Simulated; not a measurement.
# Si2PrRh2, r2SCAN: a self-consistent calculation at fixed positions

Program: an electronic-structure code (development build), plane waves with its own PAW datasets. The cell is a known structure type with other elements put in, at an estimated volume. It was generated, and needn't be a real material.

## Input

Lengths are in Å, energies in eV and positions fractional. Keys for the starting density, mixing and convergence are left out.

```yaml
crystal:
  lattice:
    - [0.0, 4.042673, 0.0]
    - [4.042673, 0.0, 0.0]
    - [2.021337, 2.021337, -5.08868]
  atoms:
    - { symbol: Si, position: [0.372, 0.372, 0.256] }
    - { symbol: Si, position: [0.628, 0.628, 0.744] }
    - { symbol: Pr, position: [0.0, 0.0, 0.0] }
    - { symbol: Rh, position: [0.75, 0.25, 0.5] }
    - { symbol: Rh, position: [0.25, 0.75, 0.5] }
kpoints:
  mp_grid: { grid: [5, 5, 4], shift: [0.0, 0.0, 0.5] }
magnetization:
  spin_polarized: false
scf:
  occupations: { method: cold, width: 0.0883 }
  lower_state_search: standard
hamiltonian:
  pseudopotentials: { kind: paw }
  xc: r2scan
basis:
  ecutwfc: 500
```

## Result

- Free energy: -21061.7071 eV per cell, -4212.3414 eV per atom (its zero depends on the PAW datasets)
- Energy extrapolated to zero smearing: -21061.7034 eV per cell
- Valence electrons: 55
- k-points at the start of the run: 30
- Spin: not polarised

Electrons near each atom are the smooth valence density's integral over a sphere (radii in Å: Si 1.40, Pr 1.40, Rh 1.40). The spheres may overlap, only waves up to 11 Å⁻¹ are summed, and the values aren't ionic charges.

| Atom | Electrons |
|---|---|
| Si 1 | 3.91 |
| Si 2 | 3.91 |
| Pr 3 | 10.41 |
| Rh 4 | 16.66 |
| Rh 5 | 16.66 |

Long-wave Fourier components of the smooth valence density, as its integral over the cell times exp(-iG·r), in electrons:

| h k l | d, Å | Re | Im |
|---|---|---|---|
| 0 0 1 | 5.089 | -19.5 | 0.00 |
| 0 1 0 | 3.757 | 4.84 | 0.00 |
| 0 1 1 | 3.757 | 4.84 | 0.00 |
| 1 0 0 | 3.757 | 4.84 | 0.00 |
| 1 0 1 | 3.757 | 4.84 | 0.00 |
| 1 1 1 | 2.859 | -13.7 | 0.00 |
| 1 -1 0 | 2.859 | -13.7 | 0.00 |
| 0 1 2 | 2.599 | 5.37 | 0.00 |
| 0 1 -1 | 2.599 | 5.37 | 0.00 |
| 1 0 2 | 2.599 | 5.37 | 0.00 |
| 1 0 -1 | 2.599 | 5.37 | 0.00 |
| 0 0 2 | 2.544 | 21.1 | 0.00 |
| 1 1 0 | 2.492 | 21.8 | 0.00 |
| 1 1 2 | 2.492 | 21.8 | 0.00 |

This state isn't known to be the ground state.
